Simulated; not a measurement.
# V2Te2, r2SCAN: a self-consistent calculation at fixed positions

Program: an electronic-structure code (development build), plane waves with its own PAW datasets. The cell is a known structure type with other elements put in, at an estimated volume. It was generated, and needn't be a real material.

## Input

Lengths are in Å, energies in eV and positions fractional. Keys for the starting density, mixing and convergence are left out.

```yaml
crystal:
  lattice:
    - [5.83412248, 2.91706124, 2.91706124]
    - [2.91706124, 5.83412248, 2.91706124]
    - [2.91706124, 2.91706124, 5.83412248]
  atoms:
    - { symbol: V, position: [0.0, 0.0, 0.0], spin: 3.0 }
    - { symbol: V, position: [0.5, 0.5, 0.5], spin: -3.0 }
    - { symbol: Te, position: [0.25, 0.25, 0.25] }
    - { symbol: Te, position: [0.75, 0.75, 0.75] }
kpoints:
  mp_grid: { grid: [5, 5, 5], shift: [0.5, 0.5, 0.5] }
magnetization:
  spin_polarized: true
scf:
  occupations: { method: fermi_dirac }
hamiltonian:
  pseudopotentials: { kind: paw }
  xc: r2scan
basis:
  ecutwfc: 500
```

## Result

- Free energy: -19825.7317 eV per cell, -4956.4329 eV per atom (its zero depends on the PAW datasets)
- Energy extrapolated to zero smearing: -19825.7310 eV per cell
- Valence electrons: 58
- k-points at the start of the run: 19
- Spin: collinear
- Total spin moment of the cell: about 0.0 μB

Electrons near each atom are the smooth valence density's integral over a sphere (radii in Å: V 1.40, Te 1.40). The spheres may overlap, only waves up to 11 Å⁻¹ are summed, and the values aren't ionic charges. The spin moments are the program's own, from other spheres that don't overlap.

| Atom | Electrons | Spin moment, μB |
|---|---|---|
| V 1 | 11.75 | 2.74 |
| V 2 | 11.75 | -2.74 |
| Te 3 | 14.26 | 0.00 |
| Te 4 | 14.26 | 0.00 |

Long-wave Fourier components of the smooth valence density, as the integral over the cell of the density times exp(-iG·r), in electrons:

| h k l | d, Å | Re | Im |
|---|---|---|---|
| 0 1 1 | 3.368 | -2.75 | 0.00 |
| 1 0 1 | 3.368 | -2.75 | 0.00 |
| 1 1 0 | 3.368 | -2.75 | 0.00 |
| 2 2 2 | 3.368 | -2.71 | 0.00 |
| 1 2 1 | 2.917 | 34.7 | 0.00 |
| 2 1 1 | 2.917 | 34.7 | 0.00 |
| 1 1 2 | 2.917 | 34.7 | 0.00 |
| 1 -1 0 | 2.063 | 24.5 | 0.00 |
| 2 3 3 | 2.063 | 24.5 | 0.00 |
| 3 2 3 | 2.063 | 24.5 | 0.00 |
| 0 1 -1 | 2.063 | 24.5 | 0.00 |
| 1 0 -1 | 2.063 | 24.5 | 0.00 |
| 3 3 2 | 2.063 | 24.5 | 0.00 |
| 1 3 2 | 1.759 | 0.04 | 0.00 |

This state isn't known to be the ground state.
